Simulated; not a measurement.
# KSbN3O6S, PBE: a self-consistent calculation at fixed positions

Program: an electronic-structure code (development build), plane waves with its own PAW datasets. The cell is a crystal's, with a point defect. It was generated, and needn't be a real material.

## Input

Lengths are in Å, energies in eV and positions fractional. Keys for the starting density, mixing and convergence are left out.

```yaml
crystal:
  lattice:
    - [5.712376, -0.001738, -0.004997]
    - [-0.001738, 5.815707, 0.04912]
    - [-0.004997, 0.04912, 5.888772]
  atoms:
    - { symbol: K, position: [0.005043, 0.999481, 0.002527] }
    - { symbol: Sb, position: [0.492887, 0.499325, 0.498916] }
    - { symbol: "N", position: [0.007395, 0.495255, 0.493959] }
    - { symbol: "N", position: [0.501167, 0.003625, 0.509113] }
    - { symbol: "N", position: [0.498347, 0.509315, 0.004559] }
    - { symbol: O, position: [0.997803, 0.233858, 0.499159] }
    - { symbol: O, position: [0.99908, 0.764688, 0.505816] }
    - { symbol: O, position: [0.489001, 0.006548, 0.238614] }
    - { symbol: O, position: [0.505853, 0.005429, 0.768763] }
    - { symbol: O, position: [0.243887, 0.500801, 0.007303] }
    - { symbol: O, position: [0.757476, 0.504065, 0.994792] }
    - { symbol: S, position: [0.733933, 0.869174, 0.576843] }
kpoints:
  mp_grid: { grid: [3, 3, 3], shift: [0.5, 0.5, 0.0] }
magnetization:
  spin_polarized: false
scf:
  occupations: { method: fermi_dirac }
  lower_state_search: "off"
hamiltonian:
  pseudopotentials: { kind: paw }
  xc: pbe
basis:
  ecutwfc: 420
```

## Result

- Free energy: -13454.0138 eV per cell, -1121.1678 eV per atom (its zero depends on the PAW datasets)
- Energy extrapolated to zero smearing: -13453.8113 eV per cell
- Valence electrons: 81
- k-points at the start of the run: 14
- Spin: not polarised

Electrons near each atom are the smooth valence density's integral over a sphere (radii in Å: K 1.40, Sb 1.40, N 1.02, O 0.95, S 1.32). The spheres may overlap, only waves up to 11 Å⁻¹ are summed, and the values aren't ionic charges.

| Atom | Electrons |
|---|---|
| K 1 | 7.78 |
| Sb 2 | 12.70 |
| N 3 | 4.66 |
| N 4 | 5.14 |
| N 5 | 4.79 |
| O 6 | 5.44 |
| O 7 | 5.65 |
| O 8 | 5.41 |
| O 9 | 5.55 |
| O 10 | 5.47 |
| O 11 | 5.44 |
| S 12 | 6.59 |

Long-wave Fourier components of the smooth valence density, as its integral over the cell times exp(-iG·r), in electrons:

| h k l | d, Å | Re | Im |
|---|---|---|---|
| 0 0 1 | 5.888 | -12.7 | 1.94 |
| 0 1 0 | 5.815 | -5.14 | 3.08 |
| 1 0 0 | 5.712 | -9.46 | 3.46 |
| 0 1 1 | 4.173 | -0.49 | -0.09 |
| 1 0 -1 | 4.104 | 5.56 | -2.69 |
| 0 1 -1 | 4.103 | 2.55 | -3.34 |
| 1 0 1 | 4.096 | 0.18 | -3.12 |
| 1 -1 0 | 4.076 | 5.94 | 2.92 |
| 1 1 0 | 4.074 | 0.48 | 2.61 |
| 1 -1 -1 | 3.372 | 3.47 | -3.27 |
| 1 1 1 | 3.367 | 4.83 | -3.78 |
| 1 1 -1 | 3.334 | 7.08 | -1.09 |
| 1 -1 1 | 3.331 | 1.39 | -1.87 |
| 0 0 2 | 2.944 | 32.5 | -2.37 |

This state isn't known to be the ground state.
